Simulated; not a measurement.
# NiSnF6, r2SCAN: a self-consistent calculation at fixed positions

Program: an electronic-structure code (development build), plane waves with its own PAW datasets. The cell is strained, with displaced atoms. It was generated, and needn't be a real material.

## Input

Lengths are in Å, energies in eV and positions fractional. Keys for the starting density, mixing and convergence are left out.

```yaml
crystal:
  lattice:
    - [2.519059, 4.364771, 0.008367]
    - [-2.532455, 4.372506, 0.013425]
    - [-2.532494, 1.47128, 4.51221]
  atoms:
    - { symbol: Ni, position: [0.49262, 0.996579, 0.497073] }
    - { symbol: Sn, position: [0.006022, 0.013836, 0.996935] }
    - { symbol: F, position: [0.419408, 0.560737, 0.240768] }
    - { symbol: F, position: [0.010093, 0.171215, 0.242741] }
    - { symbol: F, position: [0.806913, 0.774003, 0.245224] }
    - { symbol: F, position: [0.573527, 0.447077, 0.750871] }
    - { symbol: F, position: [0.976593, 0.826363, 0.747433] }
    - { symbol: F, position: [0.189267, 0.216408, 0.750839] }
kpoints:
  mp_grid: { grid: [4, 5, 4], shift: [0.0, 0.0, 0.0] }
magnetization:
  spin_polarized: false
scf:
  occupations: { method: fermi_dirac }
  lower_state_search: "off"
hamiltonian:
  pseudopotentials: { kind: paw }
  xc: r2scan
basis:
  ecutwfc: 500
```

## Result

- Free energy: -16740.8871 eV per cell, -2092.6109 eV per atom (its zero depends on the PAW datasets)
- Energy extrapolated to zero smearing: -16740.7496 eV per cell
- Valence electrons: 74
- k-points at the start of the run: 42
- Spin: not polarised

Electrons near each atom are the smooth valence density's integral over a sphere (radii in Å: Ni 1.38, Sn 1.40, F 0.96). The spheres may overlap, only waves up to 11 Å⁻¹ are summed, and the values aren't ionic charges.

| Atom | Electrons |
|---|---|
| Ni 1 | 16.61 |
| Sn 2 | 13.46 |
| F 3 | 6.75 |
| F 4 | 6.80 |
| F 5 | 6.73 |
| F 6 | 6.74 |
| F 7 | 6.72 |
| F 8 | 6.81 |

Long-wave Fourier components of the smooth valence density, as the integral over the cell of the density times exp(-iG·r), in electrons:

| h k l | d, Å | Re | Im |
|---|---|---|---|
| 0 0 1 | 4.506 | -4.23 | -0.07 |
| 0 1 1 | 4.171 | 0.22 | -1.15 |
| 1 0 0 | 4.157 | 0.75 | -0.71 |
| 1 1 0 | 4.151 | 1.24 | -2.46 |
| 1 1 1 | 3.677 | 20.5 | -0.23 |
| 0 1 0 | 3.668 | 20.1 | -0.06 |
| 1 0 -1 | 3.667 | 19.1 | -0.13 |
| 0 1 2 | 2.681 | 23.2 | 0.24 |
| 1 0 1 | 2.674 | 23.6 | 0.60 |
| 1 1 -1 | 2.667 | 22.9 | -0.37 |
| 1 2 1 | 2.526 | 5.99 | -1.31 |
| 1 -1 -1 | 2.526 | 6.05 | 0.05 |
| 2 1 0 | 2.520 | 5.86 | -0.07 |
| 1 1 2 | 2.304 | -10.0 | -2.09 |

This state isn't known to be the ground state. Spin polarisation was switched off, and a magnetic state may lie much lower.
